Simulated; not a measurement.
# NaF6P, PBE: a self-consistent calculation at fixed positions

Program: an electronic-structure code (development build), plane waves with its own PAW datasets. The cell is a slab in vacuum. It was generated, and needn't be a real material.

## Input

Lengths are in Å, energies in eV and positions fractional. Keys for the starting density, mixing and convergence are left out.

```yaml
crystal:
  lattice:
    - [5.264178, 0.0, 0.0]
    - [-0.088817, 7.635716, 0.0]
    - [0.0, 0.0, 14.509146]
  atoms:
    - { symbol: Na, position: [0.087029, 0.602063, 0.037333] }
    - { symbol: F, position: [0.802318, 0.59234, 0.149381] }
    - { symbol: F, position: [0.096145, 0.301304, 0.037703] }
    - { symbol: F, position: [0.900203, 0.094489, 0.117016] }
    - { symbol: F, position: [0.096717, 0.897065, 0.037407] }
    - { symbol: F, position: [0.293511, 0.102799, 0.112714] }
    - { symbol: F, position: [0.396024, 0.594335, 0.150755] }
    - { symbol: P, position: [0.091628, 0.103704, 0.037959] }
kpoints:
  mp_grid: { grid: [4, 3, 1], shift: [0.0, 0.0, 0.0] }
magnetization:
  spin_polarized: false
scf:
  occupations: { method: gaussian, width: 0.0606 }
  lower_state_search: "off"
hamiltonian:
  pseudopotentials: { kind: paw }
  xc: pbe
basis:
  ecutwfc: 420
```

## Result

- Free energy: -7088.0409 eV per cell, -886.0051 eV per atom (its zero depends on the PAW datasets)
- Energy extrapolated to zero smearing: -7088.0271 eV per cell
- Valence electrons: 56
- k-points at the start of the run: 7
- Spin: not polarised

Electrons near each atom are the smooth valence density's integral over a sphere (radii in Å: Na 1.40, F 0.96, P 1.39). The spheres may overlap, only waves up to 11 Å⁻¹ are summed, and the values aren't ionic charges.

| Atom | Electrons |
|---|---|
| Na 1 | 8.29 |
| F 2 | 6.44 |
| F 3 | 6.88 |
| F 4 | 6.87 |
| F 5 | 6.83 |
| F 6 | 6.89 |
| F 7 | 6.43 |
| P 8 | 10.49 |

Long-wave Fourier components of the smooth valence density, as its integral over the cell times exp(-iG·r), in electrons:

| h k l | d, Å | Re | Im |
|---|---|---|---|
| 0 0 1 | 14.509 | 44.9 | -27.2 |
| 0 1 0 | 7.636 | -0.56 | -0.08 |
| 0 0 2 | 7.255 | 20.0 | -38.1 |
| 0 1 1 | 6.757 | 2.36 | 0.90 |
| 0 1 -1 | 6.757 | 0.29 | -3.25 |
| 1 0 0 | 5.264 | 20.3 | -13.3 |
| 0 1 2 | 5.259 | 3.94 | -2.54 |
| 0 1 -2 | 5.259 | 4.59 | -3.02 |
| 1 0 1 | 4.948 | 17.1 | -17.5 |
| 1 0 -1 | 4.948 | 22.6 | -8.74 |
| 0 0 3 | 4.836 | -1.65 | -29.7 |
| 1 -1 0 | 4.358 | 6.93 | -0.54 |
| 1 1 0 | 4.311 | 1.97 | -6.15 |
| 1 0 2 | 4.261 | 12.1 | -21.1 |

This state isn't known to be the ground state.
